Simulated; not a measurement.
# SrFeO2, a composed functional: a self-consistent calculation at fixed positions

Program: an electronic-structure code (development build), plane waves with its own PAW datasets. The cell matches entry 4124111 of the Crystallography Open Database, at 1.032 times its volume per atom.

## Input

Lengths are in Å, energies in eV and positions fractional. Keys for the starting density, mixing and convergence are left out.

```yaml
crystal:
  lattice:
    - [4.033013, 0.0, 0.0]
    - [0.0, 4.033013, 0.0]
    - [0.0, 0.0, 3.511327]
  atoms:
    - { symbol: Sr, position: [0.5, 0.5, 0.5] }
    - { symbol: Fe, position: [0.0, 0.0, 0.0] }
    - { symbol: O, position: [0.5, 0.0, 0.0] }
    - { symbol: O, position: [0.0, 0.5, 0.0] }
kpoints:
  mp_grid: { grid: [5, 5, 5], shift: [0.5, 0.5, 0.5] }
magnetization:
  spin_polarized: false
scf:
  occupations: { method: fermi_dirac }
  lower_state_search: "off"
hamiltonian:
  pseudopotentials: { kind: paw }
  xc: { exchange: { pbe: 0.49, b88: 0.51 }, correlation: lda }
basis:
  ecutwfc: 420
```

## Result

- Free energy: -9260.0065 eV per cell, -2315.0016 eV per atom (its zero depends on the PAW datasets)
- Energy extrapolated to zero smearing: -9259.9011 eV per cell
- Valence electrons: 38
- k-points at the start of the run: 18
- Spin: not polarised

Electrons near each atom are the smooth valence density's integral over a sphere (radii in Å: Sr 1.40, Fe 1.40, O 0.95). The spheres may overlap, only waves up to 11 Å⁻¹ are summed, and the values aren't ionic charges.

| Atom | Electrons |
|---|---|
| Sr 1 | 8.09 |
| Fe 2 | 15.75 |
| O 3 | 5.66 |
| O 4 | 5.66 |

Long-wave Fourier components of the smooth valence density, as its integral over the cell times exp(-iG·r), in electrons:

| h k l | d, Å | Re | Im |
|---|---|---|---|
| 0 1 0 | 4.033 | 6.78 | 0.00 |
| 1 0 0 | 4.033 | 6.78 | 0.00 |
| 0 0 1 | 3.511 | 16.6 | 0.00 |
| 1 1 0 | 2.852 | 6.74 | 0.00 |
| 1 -1 0 | 2.852 | 6.74 | 0.00 |
| 0 1 1 | 2.648 | 14.5 | 0.00 |
| 0 1 -1 | 2.648 | 14.5 | 0.00 |
| 1 0 1 | 2.648 | 14.5 | 0.00 |
| 1 0 -1 | 2.648 | 14.5 | 0.00 |
| 1 1 1 | 2.214 | -0.61 | 0.00 |
| 1 1 -1 | 2.214 | -0.61 | 0.00 |
| 1 -1 1 | 2.214 | -0.61 | 0.00 |
| 1 -1 -1 | 2.214 | -0.61 | 0.00 |
| 0 2 0 | 2.017 | 17.1 | 0.00 |

This state isn't known to be the ground state.
